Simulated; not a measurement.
# NaBa2ReO6, PBE: a self-consistent calculation at fixed positions

Program: an electronic-structure code (development build), plane waves with its own PAW datasets. The cell is strained, with displaced atoms. It was generated, and needn't be a real material.

## Input

Lengths are in Å, energies in eV and positions fractional. Keys for the starting density, mixing and convergence are left out.

```yaml
crystal:
  lattice:
    - [-0.060104, 4.062095, 4.111813]
    - [4.020921, -0.043812, 4.095521]
    - [4.006119, 4.031002, -0.029011]
  atoms:
    - { symbol: Na, position: [0.485368, 0.515245, 0.491445] }
    - { symbol: Ba, position: [0.253306, 0.240406, 0.258597] }
    - { symbol: Ba, position: [0.745874, 0.751745, 0.751228] }
    - { symbol: Re, position: [0.998333, 0.981991, 0.979169] }
    - { symbol: O, position: [0.781164, 0.217311, 0.231038] }
    - { symbol: O, position: [0.231956, 0.760738, 0.208777] }
    - { symbol: O, position: [0.218729, 0.776178, 0.765132] }
    - { symbol: O, position: [0.788536, 0.216665, 0.790302] }
    - { symbol: O, position: [0.226109, 0.211964, 0.788906] }
    - { symbol: O, position: [0.750795, 0.798226, 0.224034] }
kpoints:
  mp_grid: { grid: [4, 4, 4], shift: [0.0, 0.5, 0.0] }
magnetization:
  spin_polarized: false
scf:
  occupations: { method: fermi_dirac }
  lower_state_search: "off"
hamiltonian:
  pseudopotentials: { kind: paw }
  xc: pbe
basis:
  ecutwfc: 420
```

## Result

- Free energy: -27664.2829 eV per cell, -2766.4283 eV per atom (its zero depends on the PAW datasets)
- Energy extrapolated to zero smearing: -27664.2828 eV per cell
- Valence electrons: 80
- k-points at the start of the run: 32
- Spin: not polarised

Electrons near each atom are the smooth valence density's integral over a sphere (radii in Å: Na 1.40, Ba 1.40, Re 1.40, O 0.95). The spheres may overlap, only waves up to 11 Å⁻¹ are summed, and the values aren't ionic charges.

| Atom | Electrons |
|---|---|
| Na 1 | 8.70 |
| Ba 2 | 7.40 |
| Ba 3 | 7.39 |
| Re 4 | 16.33 |
| O 5 | 5.71 |
| O 6 | 5.76 |
| O 7 | 5.92 |
| O 8 | 5.99 |
| O 9 | 5.75 |
| O 10 | 5.82 |

Long-wave Fourier components of the smooth valence density, as its integral over the cell times exp(-iG·r), in electrons:

| h k l | d, Å | Re | Im |
|---|---|---|---|
| 1 0 0 | 4.749 | 8.02 | -0.69 |
| 0 1 0 | 4.723 | 10.2 | 1.97 |
| 0 0 1 | 4.700 | 9.09 | 0.75 |
| 1 1 1 | 4.655 | 8.85 | 2.12 |
| 1 1 0 | 4.118 | 18.0 | 0.83 |
| 1 0 1 | 4.068 | 18.2 | 3.84 |
| 0 1 1 | 4.043 | 17.4 | 1.91 |
| 1 0 -1 | 2.901 | 12.5 | -1.93 |
| 0 1 -1 | 2.899 | 13.4 | -1.31 |
| 1 -1 0 | 2.894 | 12.6 | 2.52 |
| 2 1 1 | 2.889 | 12.6 | 3.02 |
| 1 2 1 | 2.869 | 12.1 | 3.10 |
| 1 1 2 | 2.841 | 12.3 | 2.47 |
| 2 1 0 | 2.486 | 0.36 | -0.08 |

This state isn't known to be the ground state.
